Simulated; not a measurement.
# I8Ti2, PBE +U: a self-consistent calculation at fixed positions

Program: an electronic-structure code (development build), plane waves with its own PAW datasets. The cell is a slab in vacuum. It was generated, and needn't be a real material.

## Input

Lengths are in Å, energies in eV and positions fractional. Keys for the starting density, mixing and convergence are left out.

```yaml
crystal:
  lattice:
    - [7.471284, 0.0, 0.0]
    - [3.089302, -6.623114, 0.0]
    - [0.0, 0.0, 15.748811]
  atoms:
    - { symbol: I, position: [0.990955, 0.287116, 0.259169] }
    - { symbol: I, position: [0.751927, 0.055926, 0.384627] }
    - { symbol: I, position: [0.013841, 0.764648, 0.163161] }
    - { symbol: I, position: [0.257984, 0.005354, 0.042723] }
    - { symbol: I, position: [0.275046, 0.563516, 0.395061] }
    - { symbol: I, position: [0.504671, 0.771579, 0.245188] }
    - { symbol: I, position: [0.729003, 0.516608, 0.028555] }
    - { symbol: I, position: [0.4923, 0.29728, 0.17938] }
    - { symbol: Ti, position: [0.654766, 0.385661, 0.321647] }
    - { symbol: Ti, position: [0.337995, 0.668994, 0.103299] }
kpoints:
  mp_grid: { grid: [3, 3, 1], shift: [0.0, 0.5, 0.0] }
magnetization:
  spin_polarized: false
scf:
  occupations: { method: methfessel_paxton, width: 0.1454 }
  lower_state_search: "off"
hamiltonian:
  pseudopotentials: { kind: paw }
  xc: pbe
  hubbard:
    projectors: all-electron-ortho-atomic
    sites: [{ species: Ti, l: d, u_eff: 2.93 }]
basis:
  ecutwfc: 420
```

## Result

- Free energy: -65101.5680 eV per cell, -6510.1568 eV per atom (its zero depends on the PAW datasets)
- Energy extrapolated to zero smearing: -65101.5680 eV per cell
- Valence electrons: 160
- k-points at the start of the run: 5
- Spin: not polarised

Electrons near each atom are the smooth valence density's integral over a sphere (radii in Å: I 1.40, Ti 1.40). The spheres may overlap, only waves up to 11 Å⁻¹ are summed, and the values aren't ionic charges.

| Atom | Electrons |
|---|---|
| I 1 | 15.14 |
| I 2 | 15.18 |
| I 3 | 15.17 |
| I 4 | 15.16 |
| I 5 | 15.08 |
| I 6 | 15.13 |
| I 7 | 15.07 |
| I 8 | 15.14 |
| Ti 9 | 10.88 |
| Ti 10 | 10.92 |

Eigenvalues of the Hubbard occupation matrices (for one spin):

- Ti 9 3d: 0.15 0.21 0.22 0.29 0.45
- Ti 10 3d: 0.14 0.22 0.23 0.29 0.45

Long-wave Fourier components of the smooth valence density, as its integral over the cell times exp(-iG·r), in electrons:

| h k l | d, Å | Re | Im |
|---|---|---|---|
| 0 0 1 | 15.749 | 26.3 | -108 |
| 0 0 2 | 7.874 | -18.1 | -9.86 |
| 1 0 0 | 6.771 | -16.4 | -0.92 |
| 0 1 0 | 6.623 | -17.1 | 4.84 |
| 1 1 0 | 6.231 | 33.8 | -6.56 |
| 1 0 1 | 6.220 | -1.36 | 0.52 |
| 1 0 -1 | 6.220 | -3.99 | -21.5 |
| 0 1 1 | 6.105 | -1.62 | 25.2 |
| 0 1 -1 | 6.105 | -1.04 | 1.28 |
| 1 1 1 | 5.794 | -0.09 | -57.1 |
| 1 1 -1 | 5.794 | -7.91 | -10.5 |
| 0 0 3 | 5.250 | 14.7 | -18.4 |
| 1 0 2 | 5.134 | -16.8 | -7.47 |
| 1 0 -2 | 5.134 | 19.9 | -8.54 |

This state isn't known to be the ground state.
